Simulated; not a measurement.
# Co2P2Tm, PBE: a self-consistent calculation at fixed positions

Program: an electronic-structure code (development build), plane waves with its own PAW datasets. The cell is a known structure type with other elements put in, then strained and with its atoms displaced. It was generated, and needn't be a real material.

## Input

Lengths are in Å, energies in eV and positions fractional. Keys for the starting density, mixing and convergence are left out.

```yaml
crystal:
  lattice:
    - [0.000951, 3.809161, -7.9e-05]
    - [3.807355, 0.000951, 0.002311]
    - [1.901339, 1.905152, -4.636078]
  atoms:
    - { symbol: Co, position: [0.726119, 0.275251, 0.497821] }
    - { symbol: Co, position: [0.246521, 0.774603, 0.479653] }
    - { symbol: P, position: [0.346207, 0.344569, 0.260122] }
    - { symbol: P, position: [0.585882, 0.618561, 0.766934] }
    - { symbol: Tm, position: [0.992244, 0.969073, 0.00703] }
kpoints:
  mp_grid: { grid: [5, 5, 4], shift: [0.5, 0.5, 0.5] }
magnetization:
  spin_polarized: false
scf:
  occupations: { method: fermi_dirac }
  lower_state_search: "off"
hamiltonian:
  pseudopotentials: { kind: paw }
  xc: pbe
basis:
  ecutwfc: 420
```

## Result

- Free energy: -24679.5677 eV per cell, -4935.9135 eV per atom (its zero depends on the PAW datasets)
- Energy extrapolated to zero smearing: -24679.3490 eV per cell
- Valence electrons: 67
- k-points at the start of the run: 50
- Spin: not polarised

Electrons near each atom are the smooth valence density's integral over a sphere (radii in Å: Co 1.39, P 1.39, Tm 1.40). The spheres may overlap, only waves up to 11 Å⁻¹ are summed, and the values aren't ionic charges.

| Atom | Electrons |
|---|---|
| Co 1 | 17.40 |
| Co 2 | 17.46 |
| P 3 | 5.46 |
| P 4 | 5.08 |
| Tm 5 | 21.08 |

Long-wave Fourier components of the smooth valence density, as its integral over the cell times exp(-iG·r), in electrons:

| h k l | d, Å | Re | Im |
|---|---|---|---|
| 0 0 1 | 4.637 | -10.3 | -2.97 |
| 0 1 0 | 3.524 | 13.8 | 2.99 |
| 1 0 1 | 3.524 | 14.1 | -0.33 |
| 1 0 0 | 3.523 | 12.0 | -0.07 |
| 0 1 1 | 3.521 | 14.9 | 2.33 |
| 1 1 1 | 2.693 | -6.78 | 3.62 |
| 1 -1 0 | 2.692 | -5.84 | -7.64 |
| 0 1 -1 | 2.401 | 13.4 | 3.80 |
| 1 0 2 | 2.400 | 16.0 | -0.24 |
| 1 0 -1 | 2.400 | 17.4 | 1.68 |
| 0 1 2 | 2.398 | 12.1 | 1.42 |
| 1 1 0 | 2.330 | 34.3 | 1.59 |
| 1 -1 1 | 2.329 | 33.4 | 4.20 |
| 1 1 2 | 2.328 | 34.7 | 3.57 |

This state isn't known to be the ground state.
